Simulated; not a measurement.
# Ba2OsO6Mg, PBEsol: a self-consistent calculation at fixed positions

Program: an electronic-structure code (development build), plane waves with its own PAW datasets. The cell is a known structure type with other elements put in, then strained and with its atoms displaced. It was generated, and needn't be a real material.

## Input

Lengths are in Å, energies in eV and positions fractional. Keys for the starting density, mixing and convergence are left out.

```yaml
crystal:
  lattice:
    - [-0.082649, 4.032299, 3.999371]
    - [4.153031, -0.080421, 3.997143]
    - [4.163461, 4.040502, -0.090852]
  atoms:
    - { symbol: Ba, position: [0.225961, 0.312633, 0.267883] }
    - { symbol: Ba, position: [0.767903, 0.717723, 0.750968] }
    - { symbol: Os, position: [0.0322, 0.005718, 0.011256] }
    - { symbol: O, position: [0.7564, 0.230848, 0.2417] }
    - { symbol: O, position: [0.25446, 0.697184, 0.296206] }
    - { symbol: O, position: [0.25596, 0.726311, 0.790507] }
    - { symbol: O, position: [0.799433, 0.235197, 0.712022] }
    - { symbol: O, position: [0.253912, 0.238341, 0.71275] }
    - { symbol: O, position: [0.716754, 0.749887, 0.257957] }
    - { symbol: Mg, position: [0.533613, 0.481661, 0.479123] }
kpoints:
  mp_grid: { grid: [4, 4, 4], shift: [0.0, 0.5, 0.0] }
magnetization:
  spin_polarized: false
scf:
  occupations: { method: fermi_dirac }
  lower_state_search: "off"
hamiltonian:
  pseudopotentials: { kind: paw }
  xc: pbesol
basis:
  ecutwfc: 420
```

## Result

- Free energy: -28257.5159 eV per cell, -2825.7516 eV per atom (its zero depends on the PAW datasets)
- Energy extrapolated to zero smearing: -28257.3826 eV per cell
- Valence electrons: 82
- k-points at the start of the run: 32
- Spin: not polarised

Electrons near each atom are the smooth valence density's integral over a sphere (radii in Å: Ba 1.40, Os 1.40, O 0.95, Mg 1.40). The spheres may overlap, only waves up to 11 Å⁻¹ are summed, and the values aren't ionic charges.

| Atom | Electrons |
|---|---|
| Ba 1 | 7.52 |
| Ba 2 | 7.39 |
| Os 3 | 14.93 |
| O 4 | 5.65 |
| O 5 | 5.65 |
| O 6 | 5.56 |
| O 7 | 5.58 |
| O 8 | 5.68 |
| O 9 | 5.58 |
| Mg 10 | 10.14 |

Long-wave Fourier components of the smooth valence density, as the integral over the cell of the density times exp(-iG·r), in electrons:

| h k l | d, Å | Re | Im |
|---|---|---|---|
| 0 0 1 | 4.783 | 0.54 | -2.24 |
| 1 0 0 | 4.767 | 5.70 | -1.00 |
| 0 1 0 | 4.766 | -0.78 | -1.23 |
| 1 1 1 | 4.642 | 7.89 | -3.90 |
| 0 1 1 | 4.198 | 19.0 | 5.28 |
| 1 0 1 | 4.075 | 18.2 | -0.76 |
| 1 1 0 | 4.042 | 18.3 | -2.56 |
| 1 -1 0 | 2.951 | 13.0 | 2.32 |
| 1 0 -1 | 2.946 | 12.6 | -4.77 |
| 0 1 -1 | 2.902 | 13.5 | 0.48 |
| 1 1 2 | 2.898 | 12.3 | 0.41 |
| 1 2 1 | 2.879 | 11.7 | -4.46 |
| 2 1 1 | 2.839 | 12.0 | -7.78 |
| 1 -1 -1 | 2.539 | -2.07 | 1.28 |

This state isn't known to be the ground state.
